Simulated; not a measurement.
# O6Rh2, PBEsol: a self-consistent calculation at fixed positions

Program: an electronic-structure code (development build), plane waves with its own PAW datasets. The cell is a known structure type with other elements put in, then strained and with its atoms displaced. It was generated, and needn't be a real material.

## Input

Lengths are in Å, energies in eV and positions fractional. Keys for the starting density, mixing and convergence are left out.

```yaml
crystal:
  lattice:
    - [2.069258, -1.650616, -3.713305]
    - [0.003838, 2.437596, -3.553242]
    - [2.999346, 1.717104, 3.75343]
  atoms:
    - { symbol: O, position: [0.911732, 0.586766, 0.713871] }
    - { symbol: O, position: [0.241464, 0.920294, 0.749223] }
    - { symbol: O, position: [0.6099, 0.195361, 0.760497] }
    - { symbol: O, position: [0.110715, 0.413935, 0.263515] }
    - { symbol: O, position: [0.766242, 0.082956, 0.263588] }
    - { symbol: O, position: [0.403743, 0.743474, 0.263409] }
    - { symbol: Rh, position: [0.990033, 0.003137, 0.990084], spin: 1, spin_axis: [-0.54245, 0.41858, 0.72838] }
    - { symbol: Rh, position: [0.511695, 0.481908, 0.490105], spin: 1, spin_axis: [-0.31413, -0.50424, -0.8044] }
kpoints:
  mp_grid: { grid: [5, 5, 4], shift: [0.5, 0.5, 0.0] }
magnetization:
  noncollinear: true
  spin_orbit: false
scf:
  occupations: { method: fermi_dirac }
hamiltonian:
  pseudopotentials: { kind: paw }
  xc: pbesol
basis:
  ecutwfc: 420
```

## Result

- Free energy: -16027.9439 eV per cell, -2003.4930 eV per atom (its zero depends on the PAW datasets)
- Energy extrapolated to zero smearing: -16027.8561 eV per cell
- Valence electrons: 70
- k-points at the start of the run: 51
- Spin: spinor wavefunctions, with every site's spin moment under 0.01 μB

Electrons near each atom are the smooth valence density's integral over a sphere (radii in Å: O 0.95, Rh 1.40). The spheres may overlap, only waves up to 11 Å⁻¹ are summed, and the values aren't ionic charges.

| Atom | Electrons |
|---|---|
| O 1 | 5.74 |
| O 2 | 5.58 |
| O 3 | 5.84 |
| O 4 | 5.75 |
| O 5 | 5.65 |
| O 6 | 5.79 |
| Rh 7 | 18.30 |
| Rh 8 | 18.29 |

Long-wave Fourier components of the smooth valence density, as its integral over the cell times exp(-iG·r), in electrons:

| h k l | d, Å | Re | Im |
|---|---|---|---|
| 0 0 1 | 4.391 | -2.17 | -0.09 |
| 1 0 0 | 3.816 | 0.92 | 1.39 |
| 0 1 0 | 3.680 | 1.66 | -1.36 |
| 1 1 -1 | 3.654 | 0.64 | 1.78 |
| 1 0 -1 | 3.493 | 23.5 | -2.16 |
| 1 1 0 | 3.269 | 22.3 | 2.05 |
| 0 1 -1 | 3.267 | 23.3 | -3.04 |
| 0 1 1 | 2.518 | 18.2 | 2.79 |
| 1 0 1 | 2.507 | 15.2 | 1.09 |
| 1 1 -2 | 2.501 | 17.6 | -4.32 |
| 1 -1 0 | 2.286 | 5.22 | 0.61 |
| 2 1 -1 | 2.274 | 5.40 | -0.08 |
| 1 0 -2 | 2.242 | -0.77 | 3.01 |
| 0 0 2 | 2.196 | -4.56 | 2.59 |

This state isn't known to be the ground state.
